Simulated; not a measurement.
# Bi4Ce2Au2, PBE: a self-consistent calculation at fixed positions

Program: an electronic-structure code (development build), plane waves with its own PAW datasets. The cell is strained, with displaced atoms. It was generated, and needn't be a real material.

## Input

Lengths are in Å, energies in eV and positions fractional. Keys for the starting density, mixing and convergence are left out.

```yaml
crystal:
  lattice:
    - [4.517062, 0.05206, -0.011577]
    - [0.05206, 4.548983, 0.060757]
    - [-0.024859, 0.130459, 9.826288]
  atoms:
    - { symbol: Bi, position: [0.247931, 0.234651, 0.804218] }
    - { symbol: Bi, position: [0.706514, 0.751892, 0.19324] }
    - { symbol: Ce, position: [0.767265, 0.750374, 0.756285] }
    - { symbol: Ce, position: [0.270478, 0.234848, 0.243577] }
    - { symbol: Bi, position: [0.72261, 0.271476, 0.502189] }
    - { symbol: Bi, position: [0.221171, 0.737865, 0.495587] }
    - { symbol: Au, position: [0.768642, 0.303872, 0.007515] }
    - { symbol: Au, position: [0.255152, 0.709062, 0.996694] }
kpoints:
  mp_grid: { grid: [4, 4, 2], shift: [0.0, 0.0, 0.0] }
magnetization:
  spin_polarized: false
scf:
  occupations: { method: fermi_dirac }
  lower_state_search: "off"
hamiltonian:
  pseudopotentials: { kind: paw }
  xc: pbe
basis:
  ecutwfc: 420
```

## Result

- Free energy: -89039.8817 eV per cell, -11129.9852 eV per atom (its zero depends on the PAW datasets)
- Energy extrapolated to zero smearing: -89039.6965 eV per cell
- Valence electrons: 122
- k-points at the start of the run: 20
- Spin: not polarised

Electrons near each atom are the smooth valence density's integral over a sphere (radii in Å: Bi 1.40, Ce 1.40, Au 1.40). The spheres may overlap, only waves up to 11 Å⁻¹ are summed, and the values aren't ionic charges.

| Atom | Electrons |
|---|---|
| Bi 1 | 12.96 |
| Bi 2 | 13.01 |
| Ce 3 | 9.38 |
| Ce 4 | 9.40 |
| Bi 5 | 12.94 |
| Bi 6 | 12.94 |
| Au 7 | 17.90 |
| Au 8 | 17.91 |

Long-wave Fourier components of the smooth valence density, as its integral over the cell times exp(-iG·r), in electrons:

| h k l | d, Å | Re | Im |
|---|---|---|---|
| 0 0 1 | 9.824 | 18.6 | -0.60 |
| 0 0 2 | 4.912 | 20.5 | -0.80 |
| 0 1 0 | 4.547 | -9.30 | 0.51 |
| 1 0 0 | 4.516 | -1.61 | -0.47 |
| 0 1 1 | 4.169 | -0.84 | 0.80 |
| 1 0 -1 | 4.112 | -5.76 | -4.39 |
| 1 0 1 | 4.095 | 6.15 | 4.15 |
| 0 1 -1 | 4.085 | -11.0 | 0.14 |
| 0 1 2 | 3.382 | -2.54 | 1.22 |
| 1 0 -2 | 3.334 | -9.70 | -1.36 |
| 1 0 2 | 3.315 | 15.6 | 1.96 |
| 0 1 -2 | 3.293 | -18.4 | -0.17 |
| 0 0 3 | 3.275 | -8.37 | -1.72 |
| 1 1 0 | 3.242 | 13.3 | -2.58 |

This state isn't known to be the ground state.
